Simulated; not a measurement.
# OsC2, PBE: a self-consistent calculation at fixed positions

Program: an electronic-structure code (development build), plane waves with its own PAW datasets. The cell is a known structure type with other elements put in, then strained and with its atoms displaced. It was generated, and needn't be a real material.

## Input

Lengths are in Å, energies in eV and positions fractional. Keys for the starting density, mixing and convergence are left out.

```yaml
crystal:
  lattice:
    - [0.787453, -1.203471, -2.381603]
    - [-0.057411, 1.465421, -2.404345]
    - [3.875487, 1.158086, 2.467393]
  atoms:
    - { symbol: Os, position: [0.991366, 0.966364, 0.95263] }
    - { symbol: C, position: [0.252259, 0.238381, 0.743563] }
    - { symbol: C, position: [0.755198, 0.777134, 0.263485] }
kpoints:
  mp_grid: { grid: [7, 7, 4], shift: [0.0, 0.0, 0.5] }
magnetization:
  spin_polarized: false
scf:
  occupations: { method: fermi_dirac }
  lower_state_search: "off"
hamiltonian:
  pseudopotentials: { kind: paw }
  xc: pbe
basis:
  ecutwfc: 420
```

## Result

- Free energy: -11878.8475 eV per cell, -3959.6158 eV per atom (its zero depends on the PAW datasets)
- Energy extrapolated to zero smearing: -11878.8117 eV per cell
- Valence electrons: 24
- k-points at the start of the run: 98
- Spin: not polarised

Electrons near each atom are the smooth valence density's integral over a sphere (radii in Å: Os 1.40, C 1.06). The spheres may overlap, only waves up to 11 Å⁻¹ are summed, and the values aren't ionic charges.

| Atom | Electrons |
|---|---|
| Os 1 | 16.29 |
| C 2 | 4.44 |
| C 3 | 3.65 |

Long-wave Fourier components of the smooth valence density, as its integral over the cell times exp(-iG·r), in electrons:

| h k l | d, Å | Re | Im |
|---|---|---|---|
| 0 0 1 | 4.387 | 11.0 | 3.55 |
| 1 1 -1 | 2.399 | 6.67 | -0.12 |
| 0 1 0 | 2.384 | 7.05 | 1.36 |
| 1 0 0 | 2.367 | 6.76 | 0.29 |
| 0 1 -1 | 2.310 | 3.31 | -0.49 |
| 1 0 -1 | 2.268 | 3.07 | -1.55 |
| 1 1 0 | 2.245 | 3.01 | 1.90 |
| 0 0 2 | 2.193 | 2.02 | 3.57 |
| 1 1 -2 | 1.988 | 7.13 | -1.66 |
| 1 0 1 | 1.937 | 6.68 | 1.51 |
| 0 1 1 | 1.930 | 6.31 | 2.12 |
| 0 1 -2 | 1.817 | 3.81 | -1.47 |
| 1 0 -2 | 1.784 | 3.56 | -1.98 |
| 1 1 1 | 1.748 | 3.43 | 1.94 |

This state isn't known to be the ground state.
